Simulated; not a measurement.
# AgMnAu2Sb2, HSE06: a self-consistent calculation at fixed positions

Program: an electronic-structure code (development build), plane waves with its own PAW datasets. The cell is a crystal's, with a point defect. It was generated, and needn't be a real material.

## Input

Lengths are in Å, energies in eV and positions fractional. Keys for the starting density, mixing and convergence are left out.

```yaml
crystal:
  lattice:
    - [-3.292731, 0.019989, 3.265328]
    - [3.270828, 0.008709, 3.243426]
    - [-0.01128, 6.48243, 0.028698]
  atoms:
    - { symbol: Ag, position: [0.9987, 0.985457, 0.531136], spin: 0.0 }
    - { symbol: Mn, position: [0.512377, 0.508175, 0.998073], spin: 4.5 }
    - { symbol: Au, position: [0.969844, 0.482036, 0.248792], spin: 0.0 }
    - { symbol: Au, position: [0.483611, 0.997861, 0.711142], spin: 0.0 }
    - { symbol: Sb, position: [0.972652, 0.018286, 0.99864], spin: 0.0 }
    - { symbol: Sb, position: [0.460929, 0.548712, 0.483985], spin: 0.0 }
kpoints:
  mp_grid: { grid: [2, 2, 2], shift: [0, 0, 0] }
magnetization:
  spin_polarized: true
scf:
  occupations: { method: fermi_dirac }
hamiltonian:
  pseudopotentials: { kind: paw }
  xc: hse06
basis:
  ecutwfc: 420
```

## Result

The hybrid ran on the mesh above. Its free energy and density were then corrected to a 4×4×3 mesh, by adding the change that a PBE run showed between the two meshes.

- Free energy: -50774.1065 eV per cell, -8462.3511 eV per atom (its zero depends on the PAW datasets)
- Valence electrons: 102
- k-points at the start of the run: 8
- Spin: collinear
- Total spin moment of the cell: about 5.0 μB

Electrons near each atom are the smooth valence density's integral over a sphere (radii in Å: Ag 1.40, Mn 1.40, Au 1.40, Sb 1.40). The spheres may overlap, only waves up to 11 Å⁻¹ are summed, and the values aren't ionic charges. The spin moments are the program's own, from other spheres that don't overlap.

| Atom | Electrons | Spin moment, μB |
|---|---|---|
| Ag 1 | 18.14 | -0.02 |
| Mn 2 | 13.72 | 4.49 |
| Au 3 | 17.98 | 0.02 |
| Au 4 | 18.05 | 0.02 |
| Sb 5 | 13.07 | 0.00 |
| Sb 6 | 13.15 | -0.04 |

Long-wave Fourier components of the smooth valence density, as its integral over the cell times exp(-iG·r), in electrons:

| h k l | d, Å | Re | Im |
|---|---|---|---|
| 0 0 1 | 6.482 | -7.28 | 1.81 |
| 1 0 0 | 4.637 | 3.40 | 1.59 |
| 0 1 0 | 4.606 | 3.86 | 2.71 |
| 1 0 1 | 3.787 | 1.83 | -17.7 |
| 0 1 1 | 3.762 | -10.6 | 25.9 |
| 1 0 -1 | 3.756 | -5.59 | 28.6 |
| 0 1 -1 | 3.748 | -7.15 | -35.9 |
| 1 -1 0 | 3.282 | 16.2 | 4.12 |
| 1 1 0 | 3.254 | 18.3 | -5.29 |
| 0 0 2 | 3.241 | 18.1 | -8.90 |
| 1 -1 1 | 2.932 | 2.32 | 1.13 |
| 1 -1 -1 | 2.924 | 0.87 | -3.30 |
| 1 1 1 | 2.919 | -1.79 | 0.42 |
| 1 1 -1 | 2.898 | 2.97 | -2.83 |

This state isn't known to be the ground state.
